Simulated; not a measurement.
# AlPGa4, PBEsol: a self-consistent calculation at fixed positions

Program: an electronic-structure code (development build), plane waves with its own PAW datasets. The cell is a known structure type with other elements put in, at an estimated volume. It was generated, and needn't be a real material.

## Input

Lengths are in Å, energies in eV and positions fractional. Keys for the starting density, mixing and convergence are left out.

```yaml
crystal:
  lattice:
    - [-2.940916, 2.940916, 4.002071]
    - [2.940916, -2.940916, 4.002071]
    - [2.940916, 2.940916, -4.002071]
  atoms:
    - { symbol: Al, position: [0.0, 0.0, 0.0] }
    - { symbol: P, position: [0.25, 0.75, 0.5] }
    - { symbol: Ga, position: [0.368, 0.3899, 0.4979] }
    - { symbol: Ga, position: [0.6101, 0.108, 0.9781] }
    - { symbol: Ga, position: [0.892, 0.8701, 0.5021] }
    - { symbol: Ga, position: [0.1299, 0.632, 0.0219] }
kpoints:
  mp_grid: { grid: [4, 4, 4], shift: [0.5, 0.5, 0.5] }
magnetization:
  spin_polarized: false
scf:
  occupations: { method: fermi_dirac, width: 0.0159 }
  lower_state_search: "off"
hamiltonian:
  pseudopotentials: { kind: paw }
  xc: pbesol
basis:
  ecutwfc: 420
```

## Result

- Free energy: -16233.3185 eV per cell, -2705.5531 eV per atom (its zero depends on the PAW datasets)
- Energy extrapolated to zero smearing: -16233.3177 eV per cell
- Valence electrons: 60
- k-points at the start of the run: 12
- Spin: not polarised

Electrons near each atom are the smooth valence density's integral over a sphere (radii in Å: Al 1.40, P 1.39, Ga 1.40). The spheres may overlap, only waves up to 11 Å⁻¹ are summed, and the values aren't ionic charges.

| Atom | Electrons |
|---|---|
| Al 1 | 2.42 |
| P 2 | 5.04 |
| Ga 3 | 12.04 |
| Ga 4 | 12.04 |
| Ga 5 | 12.04 |
| Ga 6 | 12.04 |

Long-wave Fourier components of the smooth valence density, as its integral over the cell times exp(-iG·r), in electrons:

| h k l | d, Å | Re | Im |
|---|---|---|---|
| 0 1 0 | 4.740 | 1.78 | 5.51 |
| 0 1 -1 | 4.740 | 1.78 | -5.51 |
| 1 0 0 | 4.740 | 1.78 | -5.51 |
| 1 0 -1 | 4.740 | 1.78 | 5.51 |
| 0 0 1 | 4.159 | -1.89 | 0.00 |
| 1 -1 0 | 4.159 | -1.89 | 0.00 |
| 1 1 -1 | 4.002 | -4.16 | 0.00 |
| 1 -1 1 | 2.941 | -33.1 | 0.00 |
| 1 -1 -1 | 2.941 | -33.1 | 0.00 |
| 0 2 -1 | 2.884 | 2.11 | -35.2 |
| 1 1 0 | 2.884 | 2.11 | 35.2 |
| 1 1 -2 | 2.884 | 2.11 | 35.2 |
| 2 0 -1 | 2.884 | 2.11 | -35.2 |
| 0 1 1 | 2.499 | 2.87 | 0.93 |

This state isn't known to be the ground state.
